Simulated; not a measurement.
# Zn6, PBE: a self-consistent calculation at fixed positions

Program: an electronic-structure code (development build), plane waves with its own PAW datasets. The cell is a known structure type with other elements put in, at an estimated volume. It was generated, and needn't be a real material.

## Input

Lengths are in Å, energies in eV and positions fractional. Keys for the starting density, mixing and convergence are left out.

```yaml
crystal:
  lattice:
    - [3.772947, 0.0, 0.0]
    - [-1.886474, 3.267472, 0.0]
    - [0.0, 0.0, 6.432294]
  atoms:
    - { symbol: Zn, position: [0.0, 0.0, 0.25] }
    - { symbol: Zn, position: [0.0, 0.0, 0.75] }
    - { symbol: Zn, position: [0.6667, 0.3333, 0.0] }
    - { symbol: Zn, position: [0.3333, 0.6667, 0.25] }
    - { symbol: Zn, position: [0.3334, 0.6667, 0.75] }
    - { symbol: Zn, position: [0.6667, 0.3333, 0.5] }
kpoints:
  mp_grid: { grid: [6, 6, 3], shift: [0.0, 0.0, 0.0] }
magnetization:
  spin_polarized: false
scf:
  occupations: { method: fermi_dirac }
  lower_state_search: "off"
hamiltonian:
  pseudopotentials: { kind: paw }
  xc: pbe
basis:
  ecutwfc: 420
```

## Result

- Free energy: -19911.0388 eV per cell, -3318.5065 eV per atom (its zero depends on the PAW datasets)
- Energy extrapolated to zero smearing: -19911.0065 eV per cell
- Valence electrons: 72
- k-points at the start of the run: 40
- Spin: not polarised

Electrons near each atom are the smooth valence density's integral over a sphere (radii in Å: Zn 1.40). The spheres may overlap, only waves up to 11 Å⁻¹ are summed, and the values aren't ionic charges.

| Atom | Electrons |
|---|---|
| Zn 1 | 11.98 |
| Zn 2 | 11.98 |
| Zn 3 | 11.43 |
| Zn 4 | 11.98 |
| Zn 5 | 11.98 |
| Zn 6 | 11.43 |

Long-wave Fourier components of the smooth valence density, as its integral over the cell times exp(-iG·r), in electrons:

| h k l | d, Å | Re | Im |
|---|---|---|---|
| 0 0 2 | 3.216 | -17.5 | 0.00 |
| 0 1 2 | 2.292 | -14.1 | -24.5 |
| 0 1 -2 | 2.292 | -14.1 | -24.5 |
| 1 -1 2 | 2.292 | -14.1 | -24.5 |
| 1 -1 -2 | 2.292 | -14.1 | -24.5 |
| 1 0 2 | 2.292 | -14.1 | 24.5 |
| 1 0 -2 | 2.292 | -14.1 | 24.5 |
| 1 -2 0 | 1.887 | 36.0 | 0.00 |
| 1 1 0 | 1.887 | 36.0 | 0.00 |
| 2 -1 0 | 1.887 | 36.0 | -0.01 |
| 0 2 0 | 1.634 | -0.10 | 0.15 |
| 2 -2 0 | 1.634 | -0.08 | 0.16 |
| 2 0 0 | 1.634 | -0.09 | -0.15 |
| 1 -2 2 | 1.627 | -10.4 | -0.01 |

This state isn't known to be the ground state.
